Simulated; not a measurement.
# O6Cr2, HSE06: a self-consistent calculation at fixed positions

Program: an electronic-structure code (development build), plane waves with its own PAW datasets. The cell is strained, with displaced atoms. It was generated, and needn't be a real material.

## Input

Lengths are in Å, energies in eV and positions fractional. Keys for the starting density, mixing and convergence are left out.

```yaml
crystal:
  lattice:
    - [2.46412782, 4.37115844, 0.00564751]
    - [2.4386069, -4.35687544, -0.00051999]
    - [-0.00614895, -0.0041393, -5.82288271]
  atoms:
    - { symbol: O, position: [0.13075299, 0.45414481, 0.76125316] }
    - { symbol: O, position: [0.46677868, 0.16046845, 0.2520668] }
    - { symbol: Cr, position: [0.90134006, 0.11789967, 0.74509064] }
    - { symbol: Cr, position: [0.10304228, 0.90323461, 0.25297119] }
    - { symbol: O, position: [0.88791045, 0.88634094, 0.98974455] }
    - { symbol: O, position: [0.86853518, 0.87119443, 0.50818079] }
    - { symbol: O, position: [0.65793485, 0.20583517, 0.75656994] }
    - { symbol: O, position: [0.22709991, 0.65464423, 0.25699653] }
kpoints:
  mp_grid: { grid: [3, 3, 2], shift: [0, 0, 0] }
magnetization:
  spin_polarized: false
scf:
  occupations: { method: fermi_dirac }
hamiltonian:
  pseudopotentials: { kind: paw }
  xc: hse06
basis:
  ecutwfc: 420
```

## Result

The hybrid ran on the mesh above. Its free energy and density were then corrected to a 4×4×3 mesh, by adding the change that a PBE run showed between the two meshes.

- Free energy: -10148.1972 eV per cell, -1268.5247 eV per atom (its zero depends on the PAW datasets)
- Valence electrons: 64
- k-points at the start of the run: 10
- Spin: not polarised

Electrons near each atom are the smooth valence density's integral over a sphere (radii in Å: O 0.95, Cr 1.40). The spheres may overlap, only waves up to 11 Å⁻¹ are summed, and the values aren't ionic charges.

| Atom | Electrons |
|---|---|
| O 1 | 5.91 |
| O 2 | 5.63 |
| Cr 3 | 17.27 |
| Cr 4 | 15.62 |
| O 5 | 5.68 |
| O 6 | 5.69 |
| O 7 | 5.83 |
| O 8 | 5.57 |

Long-wave Fourier components of the smooth valence density, as its integral over the cell times exp(-iG·r), in electrons:

| h k l | d, Å | Re | Im |
|---|---|---|---|
| 0 0 1 | 5.823 | -0.27 | 0.63 |
| 1 -1 0 | 4.364 | 2.40 | 0.88 |
| 1 0 0 | 4.285 | 21.4 | 1.36 |
| 0 1 0 | 4.264 | 20.7 | -0.42 |
| 1 -1 -1 | 3.494 | 24.1 | 1.13 |
| 1 -1 1 | 3.490 | -24.5 | -1.20 |
| 1 0 -1 | 3.455 | 18.5 | -5.58 |
| 1 0 1 | 3.447 | -18.1 | 4.87 |
| 0 1 -1 | 3.442 | -18.0 | 2.87 |
| 0 1 1 | 3.438 | 17.5 | -4.18 |
| 0 0 2 | 2.911 | -26.3 | 1.36 |
| 2 -1 0 | 2.508 | 5.55 | 13.7 |
| 1 -2 0 | 2.496 | 5.43 | -14.7 |
| 1 1 0 | 2.451 | 15.4 | 16.2 |

This state isn't known to be the ground state.
